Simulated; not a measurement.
# Sr4Cr2N6, r2SCAN: a self-consistent calculation at fixed positions

Program: an electronic-structure code (development build), plane waves with its own PAW datasets. The cell is strained, with displaced atoms. It was generated, and needn't be a real material.

## Input

Lengths are in Å, energies in eV and positions fractional. Keys for the starting density, mixing and convergence are left out.

```yaml
crystal:
  lattice:
    - [5.702023, -0.230167, -0.074194]
    - [2.345598, 5.245105, -0.09432]
    - [2.365692, 0.827139, 6.112096]
  atoms:
    - { symbol: Sr, position: [0.343459, 0.053947, 0.810529] }
    - { symbol: Sr, position: [0.658378, 0.952187, 0.194634] }
    - { symbol: Sr, position: [0.087868, 0.682457, 0.674169] }
    - { symbol: Sr, position: [0.924262, 0.319916, 0.322358] }
    - { symbol: Cr, position: [0.356816, 0.549612, 0.183735] }
    - { symbol: Cr, position: [0.642299, 0.441533, 0.817748] }
    - { symbol: "N", position: [0.139152, 0.84849, 0.236676] }
    - { symbol: "N", position: [0.868025, 0.144512, 0.755777] }
    - { symbol: "N", position: [0.305148, 0.408152, 0.990584] }
    - { symbol: "N", position: [0.689585, 0.585183, 0.015446] }
    - { symbol: "N", position: [0.399374, 0.333025, 0.408645] }
    - { symbol: "N", position: [0.598279, 0.667193, 0.588017] }
kpoints:
  mp_grid: { grid: [4, 4, 3], shift: [0.0, 0.0, 0.0] }
magnetization:
  spin_polarized: false
scf:
  occupations: { method: fermi_dirac }
  lower_state_search: "off"
hamiltonian:
  pseudopotentials: { kind: paw }
  xc: r2scan
basis:
  ecutwfc: 500
```

## Result

- Free energy: -23307.4754 eV per cell, -1942.2896 eV per atom (its zero depends on the PAW datasets)
- Energy extrapolated to zero smearing: -23307.4734 eV per cell
- Valence electrons: 98
- k-points at the start of the run: 26
- Spin: not polarised

Electrons near each atom are the smooth valence density's integral over a sphere (radii in Å: Sr 1.40, Cr 1.40, N 1.02). The spheres may overlap, only waves up to 11 Å⁻¹ are summed, and the values aren't ionic charges.

| Atom | Electrons |
|---|---|
| Sr 1 | 8.11 |
| Sr 2 | 8.10 |
| Sr 3 | 8.11 |
| Sr 4 | 8.12 |
| Cr 5 | 15.44 |
| Cr 6 | 15.18 |
| N 7 | 4.88 |
| N 8 | 4.87 |
| N 9 | 4.98 |
| N 10 | 4.95 |
| N 11 | 4.92 |
| N 12 | 4.86 |

Long-wave Fourier components of the smooth valence density, as its integral over the cell times exp(-iG·r), in electrons:

| h k l | d, Å | Re | Im |
|---|---|---|---|
| 0 0 1 | 6.153 | 10.6 | -0.46 |
| 0 1 0 | 5.286 | -21.7 | -0.89 |
| 1 0 0 | 5.091 | -14.7 | -0.72 |
| 1 0 1 | 4.599 | -19.0 | -0.11 |
| 1 1 0 | 4.432 | 16.0 | 0.72 |
| 1 1 1 | 4.417 | 14.6 | 0.83 |
| 0 1 1 | 4.310 | -1.77 | -0.05 |
| 0 1 -1 | 3.764 | -8.52 | -1.06 |
| 1 0 -1 | 3.477 | 0.34 | -0.03 |
| 1 -1 0 | 3.197 | 6.74 | 0.14 |
| 1 1 -1 | 3.110 | -6.90 | -0.52 |
| 1 1 2 | 3.095 | -2.77 | -1.31 |
| 0 0 2 | 3.076 | -22.3 | -0.31 |
| 1 0 2 | 3.031 | -8.07 | -0.26 |

This state isn't known to be the ground state.
